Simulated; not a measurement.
# Sb2O8PbNb2F, a composed functional: a self-consistent calculation at fixed positions

Program: an electronic-structure code (development build), plane waves with its own PAW datasets. The cell is a crystal's, with a point defect. It was generated, and needn't be a real material.

## Input

Lengths are in Å, energies in eV and positions fractional. Keys for the starting density, mixing and convergence are left out.

```yaml
crystal:
  lattice:
    - [-2.749084, 2.765927, 0.025118]
    - [2.759634, 0.127061, 12.783699]
    - [2.764803, 2.781615, 0.026276]
  atoms:
    - { symbol: Sb, position: [0.209555, 0.402725, 0.796035] }
    - { symbol: Sb, position: [0.798385, 0.595393, 0.186755] }
    - { symbol: O, position: [0.251749, 0.501226, 0.251501] }
    - { symbol: O, position: [0.502201, 0.999609, 0.500771] }
    - { symbol: Pb, position: [0.008606, 0.99678, 0.009806] }
    - { symbol: O, position: [0.095488, 0.175691, 0.411378] }
    - { symbol: O, position: [0.423001, 0.823021, 0.069957] }
    - { symbol: Nb, position: [0.403022, 0.823802, 0.587647] }
    - { symbol: Nb, position: [0.594934, 0.172926, 0.406201] }
    - { symbol: F, position: [0.322595, 0.64778, 0.684005] }
    - { symbol: O, position: [0.681223, 0.353881, 0.332212] }
    - { symbol: O, position: [0.908324, 0.82129, 0.581738] }
    - { symbol: O, position: [0.588313, 0.178789, 0.898383] }
    - { symbol: O, position: [0.762632, 0.501069, 0.759936] }
kpoints:
  mp_grid: { grid: [5, 2, 5], shift: [0.0, 0.0, 0.0] }
magnetization:
  spin_polarized: false
scf:
  occupations: { method: fermi_dirac }
  lower_state_search: "off"
hamiltonian:
  pseudopotentials: { kind: paw }
  xc: { exchange: r2scan, correlation: pbesol }
basis:
  ecutwfc: 500
```

## Result

- Free energy: -39467.8926 eV per cell, -2819.1352 eV per atom (its zero depends on the PAW datasets)
- Energy extrapolated to zero smearing: -39467.8730 eV per cell
- Valence electrons: 125
- k-points at the start of the run: 26
- Spin: not polarised

Electrons near each atom are the smooth valence density's integral over a sphere (radii in Å: Sb 1.40, O 0.95, Pb 1.40, Nb 1.40, F 0.96). The spheres may overlap, only waves up to 11 Å⁻¹ are summed, and the values aren't ionic charges.

| Atom | Electrons |
|---|---|
| Sb 1 | 12.61 |
| Sb 2 | 12.69 |
| O 3 | 5.66 |
| O 4 | 5.66 |
| Pb 5 | 11.70 |
| O 6 | 5.81 |
| O 7 | 5.81 |
| Nb 8 | 11.85 |
| Nb 9 | 11.74 |
| F 10 | 6.73 |
| O 11 | 5.53 |
| O 12 | 5.82 |
| O 13 | 5.80 |
| O 14 | 5.66 |

Long-wave Fourier components of the smooth valence density, as its integral over the cell times exp(-iG·r), in electrons:

| h k l | d, Å | Re | Im |
|---|---|---|---|
| 0 1 0 | 12.781 | -2.29 | 1.15 |
| 0 2 0 | 6.391 | 7.68 | -0.63 |
| 0 3 0 | 4.261 | -17.5 | 0.47 |
| 0 1 1 | 3.884 | -10.2 | -0.45 |
| 0 0 1 | 3.869 | -7.71 | 1.34 |
| 1 0 0 | 3.862 | -8.72 | -1.23 |
| 1 -1 0 | 3.848 | -9.00 | 0.18 |
| 0 2 1 | 3.581 | 0.32 | -1.72 |
| 1 1 0 | 3.563 | 0.07 | 0.05 |
| 0 1 -1 | 3.544 | -0.56 | 2.10 |
| 1 -2 0 | 3.529 | -0.08 | -0.31 |
| 0 4 0 | 3.195 | -10.1 | 0.43 |
| 0 3 1 | 3.132 | 25.7 | 2.66 |
| 1 2 0 | 3.120 | 26.3 | 0.31 |

This state isn't known to be the ground state.
